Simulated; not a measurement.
# Sn4O6, a composed functional: a self-consistent calculation at fixed positions

Program: an electronic-structure code (development build), plane waves with its own PAW datasets. The cell is a known structure type with other elements put in, at an estimated volume. It was generated, and needn't be a real material.

## Input

Lengths are in Å, energies in eV and positions fractional. Keys for the starting density, mixing and convergence are left out.

```yaml
crystal:
  lattice:
    - [2.765369, 4.789759, 0.0]
    - [-2.765369, 4.789759, 0.0]
    - [0.0, -3.193173, 4.875225]
  atoms:
    - { symbol: Sn, position: [0.35731, 0.35731, 0.07193] }
    - { symbol: Sn, position: [0.14269, 0.14269, 0.42807] }
    - { symbol: Sn, position: [0.64269, 0.64269, 0.92807] }
    - { symbol: Sn, position: [0.85731, 0.85731, 0.57193] }
    - { symbol: O, position: [0.548, 0.952, 0.75] }
    - { symbol: O, position: [0.25, 0.548, 0.75] }
    - { symbol: O, position: [0.952, 0.25, 0.75] }
    - { symbol: O, position: [0.452, 0.048, 0.25] }
    - { symbol: O, position: [0.75, 0.452, 0.25] }
    - { symbol: O, position: [0.048, 0.75, 0.25] }
kpoints:
  mp_grid: { grid: [4, 4, 4], shift: [0.0, 0.0, 0.0] }
magnetization:
  spin_polarized: false
scf:
  occupations: { method: fermi_dirac }
  lower_state_search: "off"
hamiltonian:
  pseudopotentials: { kind: paw }
  xc:
    exchange: { pbe: { weight: 1.0, kappa: 1.103, mu: 0.1911 } }
    correlation: lda
basis:
  ecutwfc: 420
```

## Result

- Free energy: -27679.0665 eV per cell, -2767.9066 eV per atom (its zero depends on the PAW datasets)
- Energy extrapolated to zero smearing: -27678.9878 eV per cell
- Valence electrons: 92
- k-points at the start of the run: 13
- Spin: not polarised

Electrons near each atom are the smooth valence density's integral over a sphere (radii in Å: Sn 1.40, O 0.95). The spheres may overlap, only waves up to 11 Å⁻¹ are summed, and the values aren't ionic charges.

| Atom | Electrons |
|---|---|
| Sn 1 | 12.43 |
| Sn 2 | 12.43 |
| Sn 3 | 12.43 |
| Sn 4 | 12.43 |
| O 5 | 5.75 |
| O 6 | 5.75 |
| O 7 | 5.75 |
| O 8 | 5.75 |
| O 9 | 5.75 |
| O 10 | 5.75 |

Long-wave Fourier components of the smooth valence density, as the integral over the cell of the density times exp(-iG·r), in electrons:

| h k l | d, Å | Re | Im |
|---|---|---|---|
| 0 1 -1 | 4.007 | -12.9 | 0.00 |
| 1 0 -1 | 4.007 | -12.9 | 0.00 |
| 1 1 0 | 4.007 | -12.9 | 0.00 |
| 0 1 1 | 2.906 | -25.0 | 0.00 |
| 1 0 1 | 2.906 | -25.0 | 0.00 |
| 1 1 -2 | 2.906 | -25.0 | 0.00 |
| 1 2 -1 | 2.765 | 18.1 | 0.00 |
| 1 -1 0 | 2.765 | 18.1 | 0.00 |
| 2 1 -1 | 2.765 | 18.1 | 0.00 |
| 0 0 2 | 2.438 | -6.41 | 0.00 |
| 1 -1 1 | 2.405 | -18.9 | 0.00 |
| 1 -1 -1 | 2.405 | 18.9 | 0.00 |
| 1 2 0 | 2.405 | -18.9 | 0.00 |
| 1 2 -2 | 2.405 | 18.9 | 0.00 |

This state isn't known to be the ground state.
